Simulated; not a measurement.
# Mn2O4H2, BLYP +U: a self-consistent calculation at fixed positions

Program: an electronic-structure code (development build), plane waves with its own PAW datasets. The cell is a known structure type with other elements put in, at an estimated volume. It was generated, and needn't be a real material.

## Input

Lengths are in Å, energies in eV and positions fractional. Keys for the starting density, mixing and convergence are left out.

```yaml
crystal:
  lattice:
    - [5.00478222, 0.0, 0.0]
    - [0.0, 4.49284968, 0.0]
    - [0.0, 0.0, 3.03510638]
  atoms:
    - { symbol: Mn, position: [0.0, 0.29, 0.0], spin: 4.5 }
    - { symbol: Mn, position: [0.5, 0.71, 0.5], spin: -4.5 }
    - { symbol: O, position: [0.35, 0.475, 0.0], spin: 0.0 }
    - { symbol: O, position: [0.85, 0.525, 0.5], spin: 0.0 }
    - { symbol: O, position: [0.648, 0.007, 0.0], spin: 0.0 }
    - { symbol: O, position: [0.148, 0.993, 0.5], spin: 0.0 }
    - { symbol: H, position: [0.529, 0.22, 0.0], spin: 0.0 }
    - { symbol: H, position: [0.029, 0.78, 0.5], spin: 0.0 }
kpoints:
  mp_grid: { grid: [4, 4, 6], shift: [0.5, 0.0, 0.5] }
magnetization:
  spin_polarized: true
scf:
  occupations: { method: fermi_dirac }
hamiltonian:
  pseudopotentials: { kind: paw }
  xc: blyp
  hubbard: { projectors: atomic, sites: [{ species: Mn, l: d, u_eff: 3.5 }] }
basis:
  ecutwfc: 420
```

## Result

- Free energy: -10118.9502 eV per cell, -1264.8688 eV per atom (its zero depends on the PAW datasets)
- Energy extrapolated to zero smearing: -10118.9191 eV per cell
- Valence electrons: 56
- k-points at the start of the run: 24
- Spin: collinear
- Total spin moment of the cell: about -8.0 μB

Electrons near each atom are the smooth valence density's integral over a sphere (radii in Å: Mn 1.40, O 0.95, H 0.66). The spheres may overlap, only waves up to 11 Å⁻¹ are summed, and the values aren't ionic charges. The spin moments are the program's own, from other spheres that don't overlap.

| Atom | Electrons | Spin moment, μB |
|---|---|---|
| Mn 1 | 14.63 | -3.53 |
| Mn 2 | 14.63 | -3.53 |
| O 3 | 5.76 | 0.05 |
| O 4 | 5.76 | 0.05 |
| O 5 | 5.74 | 0.04 |
| O 6 | 5.74 | 0.04 |
| H 7 | 0.80 | -0.01 |
| H 8 | 0.80 | -0.01 |

Long-wave Fourier components of the smooth valence density, as its integral over the cell times exp(-iG·r), in electrons:

| h k l | d, Å | Re | Im |
|---|---|---|---|
| 0 1 0 | 4.493 | -5.65 | 0.00 |
| 1 1 0 | 3.343 | -0.66 | -18.8 |
| 1 -1 0 | 3.343 | 0.66 | 18.8 |
| 1 0 1 | 2.595 | 8.24 | 0.03 |
| 1 0 -1 | 2.595 | 8.24 | 0.03 |
| 0 1 1 | 2.515 | 0.00 | -20.1 |
| 0 1 -1 | 2.515 | 0.00 | -20.1 |
| 2 0 0 | 2.502 | 14.4 | -0.29 |
| 1 1 1 | 2.247 | -4.41 | 11.3 |
| 1 1 -1 | 2.247 | -4.41 | 11.3 |
| 1 -1 1 | 2.247 | -4.41 | 11.3 |
| 1 -1 -1 | 2.247 | -4.41 | 11.3 |
| 0 2 0 | 2.246 | -1.65 | 0.00 |
| 2 1 0 | 2.186 | -3.81 | -13.0 |

This state isn't known to be the ground state.
